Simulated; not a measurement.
# Ge2Ag2La2, HSE06: a self-consistent calculation at fixed positions

Program: an electronic-structure code (development build), plane waves with its own PAW datasets. The cell matches entry 1509369 of the Crystallography Open Database, at 0.983 times its volume per atom.

## Input

Lengths are in Å, energies in eV and positions fractional. Keys for the starting density, mixing and convergence are left out.

```yaml
crystal:
  lattice:
    - [2.266448, 3.925602, 0.0]
    - [-2.266448, 3.925602, 0.0]
    - [0.0, 0.0, 7.852199]
  atoms:
    - { symbol: Ge, position: [0.3333, 0.3334, 0.4582] }
    - { symbol: Ge, position: [0.6666, 0.6667, 0.9582] }
    - { symbol: Ag, position: [0.3333, 0.3334, 0.0014] }
    - { symbol: Ag, position: [0.6666, 0.6667, 0.5014] }
    - { symbol: La, position: [0.0, 0.0, 0.25] }
    - { symbol: La, position: [0.0, 0.0, 0.75] }
kpoints:
  mp_grid: { grid: [3, 3, 1], shift: [0, 0, 0] }
magnetization:
  spin_polarized: false
scf:
  occupations: { method: fermi_dirac }
hamiltonian:
  pseudopotentials: { kind: paw }
  xc: hse06
basis:
  ecutwfc: 420
```

## Result

The hybrid ran on the mesh above. Its free energy and density were then corrected to a 5×5×3 mesh, by adding the change that a PBE run showed between the two meshes.

- Free energy: -36292.6644 eV per cell, -6048.7774 eV per atom (its zero depends on the PAW datasets)
- Valence electrons: 88
- k-points at the start of the run: 4
- Spin: not polarised

Electrons near each atom are the smooth valence density's integral over a sphere (radii in Å: Ge 1.40, Ag 1.40, La 1.40). The spheres may overlap, only waves up to 11 Å⁻¹ are summed, and the values aren't ionic charges.

| Atom | Electrons |
|---|---|
| Ge 1 | 13.02 |
| Ge 2 | 13.02 |
| Ag 3 | 18.24 |
| Ag 4 | 18.24 |
| La 5 | 8.16 |
| La 6 | 8.16 |

Long-wave Fourier components of the smooth valence density, as the integral over the cell of the density times exp(-iG·r), in electrons:

| h k l | d, Å | Re | Im |
|---|---|---|---|
| 0 0 2 | 3.926 | 37.3 | 10.7 |
| 0 1 0 | 3.926 | -14.4 | 0.01 |
| 1 0 0 | 3.926 | -14.4 | -0.01 |
| 1 1 0 | 3.926 | -14.4 | 0.00 |
| 0 1 1 | 3.511 | -5.04 | -6.55 |
| 0 1 -1 | 3.511 | 5.03 | -6.55 |
| 1 0 1 | 3.511 | -5.03 | -6.55 |
| 1 0 -1 | 3.511 | 5.04 | -6.55 |
| 1 1 1 | 3.511 | 5.03 | 6.54 |
| 1 1 -1 | 3.511 | -5.03 | 6.54 |
| 0 1 2 | 2.776 | -26.7 | -4.44 |
| 0 1 -2 | 2.776 | -26.7 | 4.45 |
| 1 0 2 | 2.776 | -26.7 | -4.45 |
| 1 0 -2 | 2.776 | -26.7 | 4.44 |

This state isn't known to be the ground state.
